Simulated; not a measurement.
# YPd2Sn, HSE06: a self-consistent calculation at fixed positions

Program: an electronic-structure code (development build), plane waves with its own PAW datasets. The cell is strained, with displaced atoms. It was generated, and needn't be a real material.

## Input

Lengths are in Å, energies in eV and positions fractional. Keys for the starting density, mixing and convergence are left out.

```yaml
crystal:
  lattice:
    - [0.035341, 3.338394, 3.370152]
    - [3.418616, 0.005566, 3.399927]
    - [3.371785, 3.321338, 0.052397]
  atoms:
    - { symbol: "Y", position: [0.492338, 0.500645, 0.45711] }
    - { symbol: Pd, position: [0.387358, 0.221693, 0.187564], spin: 1.0 }
    - { symbol: Pd, position: [0.734305, 0.781442, 0.746794], spin: 1.0 }
    - { symbol: Sn, position: [0.028441, 0.000408, 0.948156] }
kpoints:
  mp_grid: { grid: [3, 3, 3], shift: [0, 0, 0] }
magnetization:
  spin_polarized: true
scf:
  occupations: { method: fermi_dirac }
hamiltonian:
  pseudopotentials: { kind: paw }
  xc: hse06
basis:
  ecutwfc: 420
```

## Result

The hybrid ran on the mesh above. Its free energy and density were then corrected to a 5×5×5 mesh, by adding the change that a PBE run showed between the two meshes.

- Free energy: -23833.5608 eV per cell, -5958.3902 eV per atom (its zero depends on the PAW datasets)
- Valence electrons: 61
- k-points at the start of the run: 14
- Spin: collinear, with every site's spin moment under 0.01 μB

Electrons near each atom are the smooth valence density's integral over a sphere (radii in Å: Y 1.40, Pd 1.40, Sn 1.40). The spheres may overlap, only waves up to 11 Å⁻¹ are summed, and the values aren't ionic charges.

| Atom | Electrons |
|---|---|
| Y 1 | 9.00 |
| Pd 2 | 17.54 |
| Pd 3 | 17.46 |
| Sn 4 | 12.42 |

Long-wave Fourier components of the smooth valence density, as the integral over the cell of the density times exp(-iG·r), in electrons:

| h k l | d, Å | Re | Im |
|---|---|---|---|
| 1 1 1 | 3.909 | 6.29 | -1.25 |
| 0 1 0 | 3.900 | 8.32 | -0.04 |
| 1 0 0 | 3.855 | -8.90 | 2.69 |
| 0 0 1 | 3.829 | 7.84 | 2.41 |
| 0 1 1 | 3.377 | -9.04 | -0.21 |
| 1 1 0 | 3.358 | -7.79 | 7.98 |
| 1 0 1 | 3.327 | -9.46 | 7.41 |
| 1 2 1 | 2.411 | 28.7 | -1.60 |
| 1 -1 0 | 2.374 | 23.8 | -6.27 |
| 2 1 1 | 2.372 | 23.0 | -7.22 |
| 1 1 2 | 2.366 | 27.3 | 5.31 |
| 0 1 -1 | 2.355 | 27.6 | -7.01 |
| 1 0 -1 | 2.353 | 21.3 | -12.0 |
| 0 2 1 | 2.047 | -5.82 | -0.59 |

This state isn't known to be the ground state.
